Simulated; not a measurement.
# Nb4VSr2O9, r2SCAN: a self-consistent calculation at fixed positions

Program: an electronic-structure code (development build), plane waves with its own PAW datasets. The cell is a crystal's, with a point defect. It was generated, and needn't be a real material.

## Input

Lengths are in Å, energies in eV and positions fractional. Keys for the starting density, mixing and convergence are left out.

```yaml
crystal:
  lattice:
    - [4.228269, -0.081947, 0.013654]
    - [-0.081947, 4.158867, -0.103789]
    - [0.039714, -0.301875, 12.075416]
  atoms:
    - { symbol: Nb, position: [0.017077, 0.534048, 0.501867], spin: 1.0 }
    - { symbol: Nb, position: [0.498778, 0.000429, 0.52101], spin: -1.0 }
    - { symbol: Nb, position: [0.502008, 0.461441, 0.340331], spin: 1.0 }
    - { symbol: Nb, position: [0.51748, 0.498667, 0.659866], spin: -1.0 }
    - { symbol: V, position: [0.485339, 0.531268, 0.005548], spin: 2.0 }
    - { symbol: Sr, position: [0.024106, 0.973053, 0.169994] }
    - { symbol: Sr, position: [0.001755, 0.991646, 0.826442] }
    - { symbol: O, position: [0.014139, 0.00057, 0.499009] }
    - { symbol: O, position: [0.956919, 0.481977, 0.313598] }
    - { symbol: O, position: [0.47795, 0.035673, 0.327054] }
    - { symbol: O, position: [0.020599, 0.523079, 0.65551] }
    - { symbol: O, position: [0.468164, 0.945417, 0.682193] }
    - { symbol: O, position: [0.539322, 0.488971, 0.157873] }
    - { symbol: O, position: [0.483653, 0.529865, 0.861082] }
    - { symbol: O, position: [0.007445, 0.516033, 0.99163] }
    - { symbol: O, position: [0.551724, 0.060572, 0.003194] }
kpoints:
  mp_grid: { grid: [4, 4, 2], shift: [0.0, 0.0, 0.0] }
magnetization:
  spin_polarized: true
scf:
  occupations: { method: fermi_dirac }
hamiltonian:
  pseudopotentials: { kind: paw }
  xc: r2scan
total_charge: -2
basis:
  ecutwfc: 500
```

## Result

- Free energy: -33387.9829 eV per cell, -2086.7489 eV per atom (its zero depends on the PAW datasets)
- Energy extrapolated to zero smearing: -33387.8925 eV per cell
- Valence electrons: 141
- k-points at the start of the run: 20
- Spin: collinear
- Total spin moment of the cell: about 1.4 μB

Electrons near each atom are the smooth valence density's integral over a sphere (radii in Å: Nb 1.40, V 1.40, Sr 1.40, O 0.95). The spheres may overlap, only waves up to 11 Å⁻¹ are summed, and the values aren't ionic charges. The spin moments are the program's own, from other spheres that don't overlap.

| Atom | Electrons | Spin moment, μB |
|---|---|---|
| Nb 1 | 12.25 | 0.00 |
| Nb 2 | 12.03 | 0.00 |
| Nb 3 | 12.21 | 0.00 |
| Nb 4 | 12.08 | -0.01 |
| V 5 | 13.26 | 0.96 |
| Sr 6 | 8.01 | 0.00 |
| Sr 7 | 8.00 | 0.00 |
| O 8 | 5.90 | 0.00 |
| O 9 | 5.80 | 0.00 |
| O 10 | 5.89 | 0.00 |
| O 11 | 5.92 | 0.00 |
| O 12 | 5.92 | 0.00 |
| O 13 | 5.75 | -0.03 |
| O 14 | 5.77 | -0.04 |
| O 15 | 5.68 | 0.03 |
| O 16 | 5.68 | 0.01 |

Long-wave Fourier components of the smooth valence density, as its integral over the cell times exp(-iG·r), in electrons:

| h k l | d, Å | Re | Im |
|---|---|---|---|
| 0 0 1 | 12.064 | -14.4 | 0.78 |
| 0 0 2 | 6.032 | 15.9 | -4.05 |
| 1 0 0 | 4.226 | -20.8 | -1.16 |
| 0 1 0 | 4.153 | -21.1 | 2.94 |
| 0 0 3 | 4.021 | 13.2 | 6.62 |
| 1 0 1 | 3.994 | -3.28 | 1.36 |
| 0 1 -1 | 3.988 | 0.51 | -1.25 |
| 1 0 -1 | 3.982 | -7.63 | 2.42 |
| 0 1 1 | 3.868 | -11.3 | 2.20 |
| 0 1 -2 | 3.503 | -6.01 | 2.37 |
| 1 0 2 | 3.469 | 0.15 | 0.55 |
| 1 0 -2 | 3.453 | 0.17 | -2.10 |
| 0 1 2 | 3.344 | 2.25 | 1.34 |
| 1 -1 0 | 3.021 | 3.19 | -5.57 |

This state isn't known to be the ground state.
